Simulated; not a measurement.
# YV, PBE0: a self-consistent calculation at fixed positions

Program: an electronic-structure code (development build), plane waves with its own PAW datasets. The cell is a known structure type with other elements put in, at an estimated volume. It was generated, and needn't be a real material.

## Input

Lengths are in Å, energies in eV and positions fractional. Keys for the starting density, mixing and convergence are left out.

```yaml
crystal:
  lattice:
    - [3.795936, 0.0, 0.0]
    - [0.0, 3.795936, 0.0]
    - [0.0, 0.0, 3.795936]
  atoms:
    - { symbol: "Y", position: [0.5, 0.5, 0.5] }
    - { symbol: V, position: [0.0, 0.0, 0.0] }
kpoints:
  mp_grid: { grid: [3, 3, 3], shift: [0, 0, 0] }
magnetization:
  spin_polarized: false
scf:
  occupations: { method: gaussian, width: 0.2722 }
hamiltonian:
  pseudopotentials: { kind: paw }
  xc: pbe0
basis:
  ecutwfc: 420
```

## Result

The hybrid ran on the mesh above. Its free energy and density were then corrected to a 5×5×5 mesh, by adding the change that a PBE run showed between the two meshes.

- Free energy: -6759.5776 eV per cell, -3379.7888 eV per atom (its zero depends on the PAW datasets)
- Valence electrons: 24
- k-points at the start of the run: 4
- Spin: not polarised

Electrons near each atom are the smooth valence density's integral over a sphere (radii in Å: Y 1.40, V 1.40). The spheres may overlap, only waves up to 11 Å⁻¹ are summed, and the values aren't ionic charges.

| Atom | Electrons |
|---|---|
| Y 1 | 8.73 |
| V 2 | 11.62 |

Long-wave Fourier components of the smooth valence density, as its integral over the cell times exp(-iG·r), in electrons:

| h k l | d, Å | Re | Im |
|---|---|---|---|
| 0 0 1 | 3.796 | 3.01 | 0.00 |
| 0 1 0 | 3.796 | 3.01 | 0.00 |
| 1 0 0 | 3.796 | 3.01 | 0.00 |
| 0 1 1 | 2.684 | 12.0 | 0.00 |
| 0 1 -1 | 2.684 | 12.0 | 0.00 |
| 1 0 1 | 2.684 | 12.0 | 0.00 |
| 1 0 -1 | 2.684 | 12.0 | 0.00 |
| 1 1 0 | 2.684 | 12.0 | 0.00 |
| 1 -1 0 | 2.684 | 12.0 | 0.00 |
| 1 1 1 | 2.192 | 2.78 | 0.00 |
| 1 1 -1 | 2.192 | 2.78 | 0.00 |
| 1 -1 1 | 2.192 | 2.78 | 0.00 |
| 1 -1 -1 | 2.192 | 2.78 | 0.00 |
| 0 0 2 | 1.898 | 8.11 | 0.00 |

A later search on this cell and these settings reached a state 250 meV per atom lower, so the state above isn't the ground state.
